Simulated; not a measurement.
# S10Bi4, PBE: a self-consistent calculation at fixed positions

Program: an electronic-structure code (development build), plane waves with its own PAW datasets. The cell is a known structure type with other elements put in, then strained and with its atoms displaced. It was generated, and needn't be a real material.

## Input

Lengths are in Å, energies in eV and positions fractional. Keys for the starting density, mixing and convergence are left out.

```yaml
crystal:
  lattice:
    - [0.049226, 4.00878, -0.052406]
    - [7.242415, -1.918488, -0.003855]
    - [-0.393865, 2.157869, -12.115067]
  atoms:
    - { symbol: S, position: [0.003031, 0.993754, 0.00123] }
    - { symbol: S, position: [0.003242, 0.502863, 0.496351] }
    - { symbol: Bi, position: [0.227701, 0.086741, 0.628762] }
    - { symbol: Bi, position: [0.768798, 0.911413, 0.369755] }
    - { symbol: Bi, position: [0.368601, 0.557351, 0.8605] }
    - { symbol: Bi, position: [0.648264, 0.436494, 0.139467] }
    - { symbol: S, position: [0.685231, 0.310399, 0.934548] }
    - { symbol: S, position: [0.311183, 0.695447, 0.064947] }
    - { symbol: S, position: [0.998517, 0.826082, 0.831821] }
    - { symbol: S, position: [0.004002, 0.172508, 0.171908] }
    - { symbol: S, position: [0.631132, 0.82046, 0.572507] }
    - { symbol: S, position: [0.36788, 0.171618, 0.425261] }
    - { symbol: S, position: [0.857088, 0.363674, 0.678396] }
    - { symbol: S, position: [0.148777, 0.633186, 0.323824] }
kpoints:
  mp_grid: { grid: [5, 3, 2], shift: [0.5, 0.0, 0.5] }
magnetization:
  spin_polarized: false
scf:
  occupations: { method: fermi_dirac }
  lower_state_search: "off"
hamiltonian:
  pseudopotentials: { kind: paw }
  xc: pbe
basis:
  ecutwfc: 420
```

## Result

- Free energy: -58606.6655 eV per cell, -4186.1904 eV per atom (its zero depends on the PAW datasets)
- Energy extrapolated to zero smearing: -58606.5684 eV per cell
- Valence electrons: 120
- k-points at the start of the run: 15
- Spin: not polarised

Electrons near each atom are the smooth valence density's integral over a sphere (radii in Å: S 1.32, Bi 1.40). The spheres may overlap, only waves up to 11 Å⁻¹ are summed, and the values aren't ionic charges.

| Atom | Electrons |
|---|---|
| S 1 | 4.96 |
| S 2 | 4.98 |
| Bi 3 | 12.66 |
| Bi 4 | 12.67 |
| Bi 5 | 12.64 |
| Bi 6 | 12.64 |
| S 7 | 5.17 |
| S 8 | 5.14 |
| S 9 | 5.21 |
| S 10 | 5.20 |
| S 11 | 5.19 |
| S 12 | 5.20 |
| S 13 | 5.17 |
| S 14 | 5.20 |

Long-wave Fourier components of the smooth valence density, as its integral over the cell times exp(-iG·r), in electrons:

| h k l | d, Å | Re | Im |
|---|---|---|---|
| 0 0 1 | 12.087 | -0.60 | -0.34 |
| 0 1 0 | 7.262 | -3.09 | 0.08 |
| 0 1 -1 | 6.312 | -22.8 | 0.10 |
| 0 1 1 | 6.142 | -20.5 | -0.49 |
| 0 0 2 | 6.044 | 5.25 | 0.42 |
| 0 1 -2 | 4.718 | 23.3 | 1.15 |
| 0 1 2 | 4.576 | -14.6 | 0.18 |
| 0 0 3 | 4.029 | -1.13 | -0.04 |
| 1 0 1 | 3.849 | 8.89 | -0.02 |
| 1 0 0 | 3.828 | 1.05 | 0.39 |
| 1 -1 1 | 3.810 | 1.94 | 0.27 |
| 1 -1 0 | 3.771 | 11.5 | -0.59 |
| 0 2 0 | 3.631 | 14.7 | 0.71 |
| 0 1 -3 | 3.570 | 22.3 | 0.14 |

This state isn't known to be the ground state.
